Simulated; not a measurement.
# Ag3Sn3Nb3, PBE: a self-consistent calculation at fixed positions

Program: an electronic-structure code (development build), plane waves with its own PAW datasets. The cell is a known structure type with other elements put in, then strained and with its atoms displaced. It was generated, and needn't be a real material.

## Input

Lengths are in Å, energies in eV and positions fractional. Keys for the starting density, mixing and convergence are left out.

```yaml
crystal:
  lattice:
    - [2.232285, 4.004357, 0.022091]
    - [-2.394212, 4.097845, -0.031241]
    - [0.121009, -0.011986, 10.469742]
  atoms:
    - { symbol: Ag, position: [0.418024, 0.301609, 0.169452] }
    - { symbol: Ag, position: [0.374689, 0.321815, 0.806855] }
    - { symbol: Sn, position: [0.365647, 0.378186, 0.468529] }
    - { symbol: Nb, position: [0.998658, 0.026401, 0.354239] }
    - { symbol: Nb, position: [0.033756, 0.019678, 0.665203] }
    - { symbol: Nb, position: [0.05863, 0.93567, 0.009375] }
    - { symbol: Ag, position: [0.620965, 0.654076, 0.510453] }
    - { symbol: Sn, position: [0.668772, 0.607309, 0.123534] }
    - { symbol: Sn, position: [0.667117, 0.613777, 0.864123] }
kpoints:
  mp_grid: { grid: [5, 5, 2], shift: [0.5, 0.5, 0.0] }
magnetization:
  spin_polarized: false
scf:
  occupations: { method: gaussian, width: 0.0148 }
  lower_state_search: "off"
hamiltonian:
  pseudopotentials: { kind: paw }
  xc: pbe
basis:
  ecutwfc: 420
```

## Result

- Free energy: -54494.2773 eV per cell, -6054.9197 eV per atom (its zero depends on the PAW datasets)
- Energy extrapolated to zero smearing: -54494.2771 eV per cell
- Valence electrons: 138
- k-points at the start of the run: 26
- Spin: not polarised

Electrons near each atom are the smooth valence density's integral over a sphere (radii in Å: Ag 1.40, Sn 1.40, Nb 1.40). The spheres may overlap, only waves up to 11 Å⁻¹ are summed, and the values aren't ionic charges.

| Atom | Electrons |
|---|---|
| Ag 1 | 18.28 |
| Ag 2 | 18.20 |
| Sn 3 | 12.63 |
| Nb 4 | 11.08 |
| Nb 5 | 10.97 |
| Nb 6 | 11.18 |
| Ag 7 | 18.43 |
| Sn 8 | 12.59 |
| Sn 9 | 12.46 |

Long-wave Fourier components of the smooth valence density, as its integral over the cell times exp(-iG·r), in electrons:

| h k l | d, Å | Re | Im |
|---|---|---|---|
| 0 0 1 | 10.468 | 0.73 | 0.56 |
| 0 0 2 | 5.234 | 6.99 | -1.29 |
| 0 1 0 | 4.086 | -17.1 | -8.53 |
| 1 1 0 | 4.049 | 11.9 | 0.30 |
| 1 0 0 | 3.947 | -25.4 | -2.60 |
| 0 1 -1 | 3.834 | 1.27 | -2.22 |
| 0 1 1 | 3.779 | -3.60 | -4.50 |
| 1 1 -1 | 3.778 | -7.72 | 8.72 |
| 1 1 1 | 3.774 | 0.90 | 3.22 |
| 1 0 1 | 3.716 | 1.41 | 0.99 |
| 1 0 -1 | 3.670 | -3.16 | -2.25 |
| 0 0 3 | 3.489 | -38.7 | -14.3 |
| 0 1 -2 | 3.254 | -5.91 | 25.6 |
| 1 1 -2 | 3.205 | 7.96 | -17.9 |

This state isn't known to be the ground state.
